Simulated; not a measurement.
# Ga2Mg4N6, a composed functional: a self-consistent calculation at fixed positions

Program: an electronic-structure code (development build), plane waves with its own PAW datasets. The cell is a known structure type with other elements put in, at an estimated volume. It was generated, and needn't be a real material.

## Input

Lengths are in Å, energies in eV and positions fractional. Keys for the starting density, mixing and convergence are left out.

```yaml
crystal:
  lattice:
    - [4.85488, 2.803284, 0.0]
    - [4.85488, -2.803284, 0.0]
    - [0.0, 0.0, -4.719068]
  atoms:
    - { symbol: Ga, position: [0.366, 0.634, 0.0] }
    - { symbol: Ga, position: [0.634, 0.366, 0.5] }
    - { symbol: Mg, position: [0.986, 0.348, 0.062] }
    - { symbol: Mg, position: [0.014, 0.652, 0.562] }
    - { symbol: Mg, position: [0.652, 0.014, 0.062] }
    - { symbol: Mg, position: [0.348, 0.986, 0.562] }
    - { symbol: "N", position: [0.324, 0.676, 0.616] }
    - { symbol: "N", position: [0.676, 0.324, 0.116] }
    - { symbol: "N", position: [0.903, 0.397, 0.594] }
    - { symbol: "N", position: [0.097, 0.603, 0.094] }
    - { symbol: "N", position: [0.603, 0.097, 0.594] }
    - { symbol: "N", position: [0.397, 0.903, 0.094] }
kpoints:
  mp_grid: { grid: [4, 4, 4], shift: [0.0, 0.0, 0.0] }
magnetization:
  spin_polarized: false
scf:
  occupations: { method: fermi_dirac, width: 0.1259 }
  lower_state_search: "off"
hamiltonian:
  pseudopotentials: { kind: paw }
  xc: { exchange: { slater: 0.15, rpbe: 0.85 }, correlation: lda }
basis:
  ecutwfc: 420
```

## Result

- Free energy: -17673.8750 eV per cell, -1472.8229 eV per atom (its zero depends on the PAW datasets)
- Energy extrapolated to zero smearing: -17673.6218 eV per cell
- Valence electrons: 96
- k-points at the start of the run: 21
- Spin: not polarised

Electrons near each atom are the smooth valence density's integral over a sphere (radii in Å: Ga 1.40, Mg 1.40, N 1.02). The spheres may overlap, only waves up to 11 Å⁻¹ are summed, and the values aren't ionic charges.

| Atom | Electrons |
|---|---|
| Ga 1 | 14.68 |
| Ga 2 | 14.68 |
| Mg 3 | 10.11 |
| Mg 4 | 10.11 |
| Mg 5 | 10.11 |
| Mg 6 | 10.11 |
| N 7 | 5.24 |
| N 8 | 5.24 |
| N 9 | 5.09 |
| N 10 | 5.09 |
| N 11 | 5.09 |
| N 12 | 5.09 |

Long-wave Fourier components of the smooth valence density, as its integral over the cell times exp(-iG·r), in electrons:

| h k l | d, Å | Re | Im |
|---|---|---|---|
| 0 1 0 | 4.855 | -11.3 | 0.00 |
| 1 0 0 | 4.855 | -11.3 | 0.00 |
| 1 1 0 | 4.855 | 8.31 | 0.00 |
| 0 1 1 | 3.384 | -4.71 | 4.07 |
| 0 1 -1 | 3.384 | 4.71 | 4.07 |
| 1 0 1 | 3.384 | 4.71 | -4.07 |
| 1 0 -1 | 3.384 | -4.71 | -4.07 |
| 1 -1 0 | 2.803 | -37.6 | 0.00 |
| 1 2 0 | 2.803 | -26.4 | 0.00 |
| 2 1 0 | 2.803 | -26.4 | 0.00 |
| 0 2 0 | 2.428 | 6.71 | 0.00 |
| 2 0 0 | 2.428 | 6.71 | 0.00 |
| 1 -1 1 | 2.410 | 4.11 | 30.2 |
| 1 -1 -1 | 2.410 | -4.11 | 30.2 |

This state isn't known to be the ground state.
